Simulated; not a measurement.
# Pd, a composed functional: a self-consistent calculation at fixed positions

Program: an electronic-structure code (development build), plane waves with its own PAW datasets. The cell matches entry 1011106 of the Crystallography Open Database, at 1.091 times its volume per atom.

## Input

Lengths are in Å, energies in eV and positions fractional. Keys for the starting density, mixing and convergence are left out.

```yaml
crystal:
  lattice:
    - [0.0, 1.997926, 1.997926]
    - [1.997926, 0.0, 1.997926]
    - [1.997926, 1.997926, 0.0]
  atoms:
    - { symbol: Pd, position: [0.0, 0.0, 0.0] }
kpoints:
  mp_grid: { grid: [8, 8, 8], shift: [0.0, 0.0, 0.0] }
magnetization:
  spin_polarized: false
scf:
  occupations: { method: fermi_dirac, width: 0.0383 }
  lower_state_search: "off"
hamiltonian:
  pseudopotentials: { kind: paw }
  xc: { exchange: slater, correlation: lyp }
basis:
  ecutwfc: 420
```

## Result

- Free energy: -6789.7702 eV per cell, -6789.7702 eV per atom (its zero depends on the PAW datasets)
- Energy extrapolated to zero smearing: -6789.7638 eV per cell
- Valence electrons: 18
- k-points at the start of the run: 29
- Spin: not polarised

Electrons near each atom are the smooth valence density's integral over a sphere (radii in Å: Pd 1.40). The spheres may overlap, only waves up to 11 Å⁻¹ are summed, and the values aren't ionic charges.

| Atom | Electrons |
|---|---|
| Pd 1 | 17.21 |

Long-wave Fourier components of the smooth valence density, as its integral over the cell times exp(-iG·r), in electrons:

| h k l | d, Å | Re | Im |
|---|---|---|---|
| 0 1 0 | 2.307 | 8.91 | 0.00 |
| 1 0 0 | 2.307 | 8.91 | 0.00 |
| 1 1 1 | 2.307 | 8.91 | 0.00 |
| 0 0 1 | 2.307 | 8.91 | 0.00 |
| 0 1 1 | 1.998 | 7.35 | 0.00 |
| 1 0 1 | 1.998 | 7.35 | 0.00 |
| 1 1 0 | 1.998 | 7.35 | 0.00 |
| 1 2 1 | 1.413 | 3.59 | 0.00 |
| 2 1 1 | 1.413 | 3.59 | 0.00 |
| 0 1 -1 | 1.413 | 3.59 | 0.00 |
| 1 0 -1 | 1.413 | 3.59 | 0.00 |
| 1 1 2 | 1.413 | 3.59 | 0.00 |
| 1 -1 0 | 1.413 | 3.59 | 0.00 |
| 2 2 1 | 1.205 | 2.08 | 0.00 |

This state isn't known to be the ground state.
